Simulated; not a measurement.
# IrLiIn2, a composed functional: a self-consistent calculation at fixed positions

Program: an electronic-structure code (development build), plane waves with its own PAW datasets. The cell is strained, with displaced atoms. It was generated, and needn't be a real material.

## Input

Lengths are in Å, energies in eV and positions fractional. Keys for the starting density, mixing and convergence are left out.

```yaml
crystal:
  lattice:
    - [0.008759, 3.205281, 3.18301]
    - [3.269434, -0.025095, 3.216865]
    - [3.275044, 3.244746, -0.030706]
  atoms:
    - { symbol: Ir, position: [0.012802, 0.004382, 0.978113] }
    - { symbol: Li, position: [0.493725, 0.493244, 0.51088] }
    - { symbol: In, position: [0.273049, 0.242333, 0.253868] }
    - { symbol: In, position: [0.758153, 0.738858, 0.747701] }
kpoints:
  mp_grid: { grid: [3, 3, 3], shift: [0, 0, 0] }
magnetization:
  spin_polarized: false
scf:
  occupations: { method: fermi_dirac }
hamiltonian:
  pseudopotentials: { kind: paw }
  xc:
    exchange: hjs_pbesol
    correlation: pbesol
    exx: { coeff: 0.279, omega: 0.191 }
basis:
  ecutwfc: 420
```

## Result

The hybrid ran on the mesh above. Its free energy and density were then corrected to a 5×5×5 mesh, by adding the change that a PBEsol run showed between the two meshes.

- Free energy: -23148.7471 eV per cell, -5787.1868 eV per atom (its zero depends on the PAW datasets)
- Valence electrons: 46
- k-points at the start of the run: 14
- Spin: not polarised

Electrons near each atom are the smooth valence density's integral over a sphere (radii in Å: Ir 1.40, Li 1.40, In 1.40). The spheres may overlap, only waves up to 11 Å⁻¹ are summed, and the values aren't ionic charges.

| Atom | Electrons |
|---|---|
| Ir 1 | 16.07 |
| Li 2 | 2.87 |
| In 3 | 11.58 |
| In 4 | 11.58 |

Long-wave Fourier components of the smooth valence density, as its integral over the cell times exp(-iG·r), in electrons:

| h k l | d, Å | Re | Im |
|---|---|---|---|
| 0 0 1 | 3.771 | 9.56 | 1.83 |
| 0 1 0 | 3.762 | 9.81 | -0.45 |
| 1 1 1 | 3.723 | 11.3 | 0.27 |
| 1 0 0 | 3.709 | 9.03 | -0.97 |
| 0 1 1 | 3.268 | -3.46 | 0.26 |
| 1 0 1 | 3.237 | -3.31 | 2.23 |
| 1 1 0 | 3.215 | -3.43 | -0.37 |
| 1 1 2 | 2.305 | 20.0 | 0.54 |
| 0 1 -1 | 2.304 | 20.0 | -0.26 |
| 1 -1 0 | 2.295 | 19.9 | -2.16 |
| 1 2 1 | 2.293 | 20.0 | 0.27 |
| 1 0 -1 | 2.291 | 19.8 | -2.41 |
| 2 1 1 | 2.259 | 19.5 | -1.84 |
| 0 1 2 | 1.971 | 4.30 | 1.50 |

This state isn't known to be the ground state.
